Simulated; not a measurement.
# Hg2Cl8PtRb2, a composed functional: a self-consistent calculation at fixed positions

Program: an electronic-structure code (development build), plane waves with its own PAW datasets. The cell is a known structure type with other elements put in, at an estimated volume, with no exact symmetry. It was generated, and needn't be a real material.

## Input

Lengths are in Å, energies in eV and positions fractional. Keys for the starting density, mixing and convergence are left out.

```yaml
crystal:
  lattice:
    - [5.72161027, 3.4103825, 0.01885242]
    - [5.74323414, -3.44668661, 0.01684693]
    - [3.33308045, -0.0133636, -9.34377491]
  atoms:
    - { symbol: Hg, position: [0.158522, 0.147267, 0.599946] }
    - { symbol: Hg, position: [0.877786, 0.889452, 0.380222] }
    - { symbol: Cl, position: [0.860664, 0.961873, 0.674677] }
    - { symbol: Cl, position: [0.02335, 0.130109, 0.299353] }
    - { symbol: Cl, position: [0.912337, 0.38666, 0.860726] }
    - { symbol: Cl, position: [0.682507, 0.094676, 0.157307] }
    - { symbol: Cl, position: [0.025913, 0.625816, 0.111055] }
    - { symbol: Cl, position: [0.350395, 0.922859, 0.835809] }
    - { symbol: Pt, position: [0.977102, 0.959116, 0.019797] }
    - { symbol: Rb, position: [0.327018, 0.370648, 0.862337] }
    - { symbol: Rb, position: [0.587549, 0.649263, 0.180738] }
    - { symbol: Cl, position: [0.360296, 0.342499, 0.495692] }
    - { symbol: Cl, position: [0.648288, 0.626487, 0.482232] }
kpoints:
  mp_grid: { grid: [3, 3, 2], shift: [0.0, 0.0, 0.0] }
magnetization:
  spin_polarized: false
scf:
  occupations: { method: fermi_dirac }
  lower_state_search: "off"
hamiltonian:
  pseudopotentials: { kind: paw }
  xc: { exchange: { pbe: 0.78, b88: 0.22 }, correlation: pbesol }
basis:
  ecutwfc: 420
```

## Result

- Free energy: -55453.3309 eV per cell, -4265.6408 eV per atom (its zero depends on the PAW datasets)
- Energy extrapolated to zero smearing: -55453.3308 eV per cell
- Valence electrons: 132
- k-points at the start of the run: 10
- Spin: not polarised

Electrons near each atom are the smooth valence density's integral over a sphere (radii in Å: Hg 1.40, Cl 1.28, Pt 1.40, Rb 1.40). The spheres may overlap, only waves up to 11 Å⁻¹ are summed, and the values aren't ionic charges.

| Atom | Electrons |
|---|---|
| Hg 1 | 18.59 |
| Hg 2 | 18.68 |
| Cl 3 | 6.11 |
| Cl 4 | 6.41 |
| Cl 5 | 6.19 |
| Cl 6 | 6.66 |
| Cl 7 | 6.57 |
| Cl 8 | 6.20 |
| Pt 9 | 17.47 |
| Rb 10 | 7.51 |
| Rb 11 | 7.50 |
| Cl 12 | 6.34 |
| Cl 13 | 6.13 |

Long-wave Fourier components of the smooth valence density, as its integral over the cell times exp(-iG·r), in electrons:

| h k l | d, Å | Re | Im |
|---|---|---|---|
| 0 0 1 | 9.354 | -5.43 | -5.26 |
| 0 1 0 | 5.806 | 33.5 | -2.01 |
| 1 0 0 | 5.775 | 35.2 | 3.88 |
| 1 1 1 | 5.548 | 30.8 | -2.76 |
| 1 1 0 | 5.405 | 6.62 | 5.78 |
| 0 1 1 | 5.384 | 15.0 | 4.37 |
| 1 0 1 | 5.357 | 27.4 | -1.93 |
| 0 0 2 | 4.677 | 13.3 | -1.20 |
| 0 1 -1 | 4.578 | -23.8 | 10.3 |
| 1 0 -1 | 4.565 | -21.7 | 6.52 |
| 1 1 2 | 4.319 | -8.64 | 8.05 |
| 1 1 -1 | 4.123 | -4.53 | 15.3 |
| 0 1 2 | 4.011 | -4.27 | -3.94 |
| 1 0 2 | 3.998 | 2.31 | -5.47 |

This state isn't known to be the ground state.
